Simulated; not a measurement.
# Si2Os2Y, LDA with spin-orbit coupling: a self-consistent calculation at fixed positions

Program: an electronic-structure code (development build), plane waves with its own PAW datasets. The cell is a known structure type with other elements put in, then strained and with its atoms displaced. It was generated, and needn't be a real material.

## Input

Lengths are in Å, energies in eV and positions fractional. Keys for the starting density, mixing and convergence are left out.

```yaml
crystal:
  lattice:
    - [0.008437, 4.309084, 0.049172]
    - [4.104194, 0.008437, -0.06019]
    - [2.12772, 2.100427, -4.938086]
  atoms:
    - { symbol: Si, position: [0.417841, 0.387718, 0.223339] }
    - { symbol: Si, position: [0.592849, 0.621079, 0.786058] }
    - { symbol: Os, position: [0.732216, 0.311941, 0.461634], spin: 2, spin_axis: [0.36859, 0.36386, -0.85543] }
    - { symbol: Os, position: [0.333794, 0.769758, 0.510789], spin: 2, spin_axis: [0.36859, 0.36386, -0.85543] }
    - { symbol: "Y", position: [0.007264, 0.984129, 0.995755] }
kpoints:
  mp_grid: { grid: [5, 5, 4], shift: [0.5, 0.5, 0.0] }
magnetization:
  noncollinear: true
  spin_orbit: true
scf:
  occupations: { method: fermi_dirac }
hamiltonian:
  pseudopotentials: { kind: paw_fr }
  xc: lda
basis:
  ecutwfc: 420
```

## Result

- Free energy: -27257.6784 eV per cell, -5451.5357 eV per atom (its zero depends on the PAW datasets)
- Energy extrapolated to zero smearing: -27257.6290 eV per cell
- Valence electrons: 51
- k-points at the start of the run: 100
- Spin: spinor wavefunctions, with every site's spin moment under 0.01 μB

Electrons near each atom are the smooth valence density's integral over a sphere (radii in Å: Si 1.40, Os 1.40, Y 1.40). The spheres may overlap, only waves up to 11 Å⁻¹ are summed, and the values aren't ionic charges.

| Atom | Electrons |
|---|---|
| Si 1 | 4.23 |
| Si 2 | 4.13 |
| Os 3 | 15.10 |
| Os 4 | 15.16 |
| Y 5 | 8.90 |

Long-wave Fourier components of the smooth valence density, as its integral over the cell times exp(-iG·r), in electrons:

| h k l | d, Å | Re | Im |
|---|---|---|---|
| 0 0 1 | 4.930 | -16.3 | -2.03 |
| 1 0 0 | 3.982 | -3.54 | 1.30 |
| 1 0 1 | 3.914 | 14.6 | -1.21 |
| 0 1 1 | 3.828 | 3.12 | 1.12 |
| 0 1 0 | 3.749 | 1.00 | 1.51 |
| 1 1 1 | 2.978 | -8.48 | 6.57 |
| 1 -1 0 | 2.964 | -8.94 | -1.59 |
| 1 0 -1 | 2.643 | 7.37 | -1.08 |
| 0 1 2 | 2.603 | 7.59 | 0.40 |
| 1 0 2 | 2.584 | -3.95 | 0.28 |
| 1 -1 -1 | 2.583 | 19.4 | -1.25 |
| 1 1 2 | 2.555 | 16.9 | -3.35 |
| 1 1 0 | 2.543 | 17.7 | -6.39 |
| 0 1 -1 | 2.529 | 8.71 | -1.13 |

This state isn't known to be the ground state.
